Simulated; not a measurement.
# Na8In4, r2SCAN: a self-consistent calculation at fixed positions

Program: an electronic-structure code (development build), plane waves with its own PAW datasets. The cell is a known structure type with other elements put in, at an estimated volume. It was generated, and needn't be a real material.

## Input

Lengths are in Å, energies in eV and positions fractional. Keys for the starting density, mixing and convergence are left out.

```yaml
crystal:
  lattice:
    - [6.994976, 0.0, 0.0]
    - [0.0, 5.164552, 0.0]
    - [0.0, 0.0, 9.605472]
  atoms:
    - { symbol: Na, position: [0.03433, 0.25, 0.70169] }
    - { symbol: Na, position: [0.46567, 0.75, 0.20169] }
    - { symbol: Na, position: [0.53433, 0.25, 0.79831] }
    - { symbol: Na, position: [0.96567, 0.75, 0.29831] }
    - { symbol: In, position: [0.22444, 0.25, 0.38657] }
    - { symbol: In, position: [0.27556, 0.75, 0.88657] }
    - { symbol: In, position: [0.72444, 0.25, 0.11343] }
    - { symbol: In, position: [0.77556, 0.75, 0.61343] }
    - { symbol: Na, position: [0.1739, 0.25, 0.06482] }
    - { symbol: Na, position: [0.3261, 0.75, 0.56482] }
    - { symbol: Na, position: [0.6739, 0.25, 0.43518] }
    - { symbol: Na, position: [0.8261, 0.75, 0.93518] }
kpoints:
  mp_grid: { grid: [3, 4, 2], shift: [0.5, 0.5, 0.5] }
magnetization:
  spin_polarized: false
scf:
  occupations: { method: fermi_dirac }
  lower_state_search: "off"
hamiltonian:
  pseudopotentials: { kind: paw }
  xc: r2scan
basis:
  ecutwfc: 500
```

## Result

- Free energy: -34356.7607 eV per cell, -2863.0634 eV per atom (its zero depends on the PAW datasets)
- Energy extrapolated to zero smearing: -34356.6137 eV per cell
- Valence electrons: 124
- k-points at the start of the run: 4
- Spin: not polarised

Electrons near each atom are the smooth valence density's integral over a sphere (radii in Å: Na 1.40, In 1.40). The spheres may overlap, only waves up to 11 Å⁻¹ are summed, and the values aren't ionic charges.

| Atom | Electrons |
|---|---|
| Na 1 | 8.25 |
| Na 2 | 8.25 |
| Na 3 | 8.25 |
| Na 4 | 8.25 |
| In 5 | 11.38 |
| In 6 | 11.38 |
| In 7 | 11.38 |
| In 8 | 11.38 |
| Na 9 | 8.29 |
| Na 10 | 8.29 |
| Na 11 | 8.29 |
| Na 12 | 8.29 |

Long-wave Fourier components of the smooth valence density, as its integral over the cell times exp(-iG·r), in electrons:

| h k l | d, Å | Re | Im |
|---|---|---|---|
| 1 0 1 | 5.654 | -1.14 | 0.00 |
| 1 0 -1 | 5.654 | -1.14 | 0.00 |
| 0 0 2 | 4.803 | 1.83 | 0.00 |
| 0 1 1 | 4.549 | -9.23 | 0.00 |
| 0 1 -1 | 4.549 | 9.23 | 0.00 |
| 1 0 2 | 3.959 | 13.7 | 0.00 |
| 1 0 -2 | 3.959 | -13.7 | 0.00 |
| 1 1 1 | 3.813 | 5.26 | 0.00 |
| 1 1 -1 | 3.813 | 5.26 | 0.00 |
| 1 -1 1 | 3.813 | -5.26 | 0.00 |
| 1 -1 -1 | 3.813 | -5.26 | 0.00 |
| 2 0 0 | 3.498 | -23.0 | 0.00 |
| 2 0 1 | 3.286 | -4.63 | 0.00 |
| 2 0 -1 | 3.286 | 4.63 | 0.00 |

This state isn't known to be the ground state.
